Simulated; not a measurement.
# NaPb3DyPd3, PBE: a self-consistent calculation at fixed positions

Program: an electronic-structure code (development build), plane waves with its own PAW datasets. The cell is a stack of two films. It was generated, and needn't be a real material.

## Input

Lengths are in Å, energies in eV and positions fractional. Keys for the starting density, mixing and convergence are left out.

```yaml
crystal:
  lattice:
    - [4.492426, 0.004196, -0.017504]
    - [0.004196, 4.462024, 0.003269]
    - [-0.039244, 0.007329, 10.006622]
  atoms:
    - { symbol: Na, position: [0.546374, 0.189521, 0.157649] }
    - { symbol: Pb, position: [0.97855, 0.714856, 0.148767] }
    - { symbol: Pb, position: [0.458122, 0.613982, 0.434571] }
    - { symbol: Pb, position: [0.011043, 0.227034, 0.42319] }
    - { symbol: Dy, position: [0.877082, 0.528466, 0.69086], spin: 5.0 }
    - { symbol: Pd, position: [0.378523, 0.002292, 0.700012], spin: 1.0 }
    - { symbol: Pd, position: [0.85024, 0.022811, 0.872712], spin: 1.0 }
    - { symbol: Pd, position: [0.416237, 0.594967, 0.900251], spin: 1.0 }
kpoints:
  mp_grid: { grid: [4, 4, 2], shift: [0.0, 0.0, 0.5] }
magnetization:
  spin_polarized: true
scf:
  occupations: { method: cold, width: 0.1048 }
hamiltonian:
  pseudopotentials: { kind: paw }
  xc: pbe
basis:
  ecutwfc: 420
```

## Result

- Free energy: -68729.8977 eV per cell, -8591.2372 eV per atom (its zero depends on the PAW datasets)
- Energy extrapolated to zero smearing: -68729.8963 eV per cell
- Valence electrons: 125
- k-points at the start of the run: 16
- Spin: collinear
- Total spin moment of the cell: about 4.9 μB

Electrons near each atom are the smooth valence density's integral over a sphere (radii in Å: Na 1.40, Pb 1.40, Dy 1.40, Pd 1.40). The spheres may overlap, only waves up to 11 Å⁻¹ are summed, and the values aren't ionic charges. The spin moments are the program's own, from other spheres that don't overlap.

| Atom | Electrons | Spin moment, μB |
|---|---|---|
| Na 1 | 8.33 | 0.00 |
| Pb 2 | 11.95 | 0.01 |
| Pb 3 | 12.14 | 0.01 |
| Pb 4 | 12.17 | 0.01 |
| Dy 5 | 17.80 | 4.66 |
| Pd 6 | 17.17 | 0.01 |
| Pd 7 | 17.16 | 0.01 |
| Pd 8 | 17.09 | 0.02 |

Long-wave Fourier components of the smooth valence density, as its integral over the cell times exp(-iG·r), in electrons:

| h k l | d, Å | Re | Im |
|---|---|---|---|
| 0 0 1 | 10.006 | 2.74 | 27.5 |
| 0 0 2 | 5.003 | -12.8 | 9.18 |
| 1 0 0 | 4.492 | -0.25 | 5.47 |
| 0 1 0 | 4.462 | -3.98 | 8.24 |
| 1 0 -1 | 4.110 | -0.03 | 9.68 |
| 1 0 1 | 4.086 | -6.08 | 2.79 |
| 0 1 1 | 4.077 | 1.42 | 13.1 |
| 0 1 -1 | 4.073 | 12.6 | 4.11 |
| 1 0 -2 | 3.356 | -5.96 | -0.14 |
| 0 0 3 | 3.336 | -9.25 | -12.7 |
| 0 1 2 | 3.333 | -6.95 | -0.28 |
| 1 0 2 | 3.330 | -1.89 | -9.97 |
| 0 1 -2 | 3.328 | -9.23 | -0.10 |
| 1 1 0 | 3.169 | 5.26 | -5.00 |

This state isn't known to be the ground state. An open f shell has many self-consistent states, and a run often ends in a higher one.
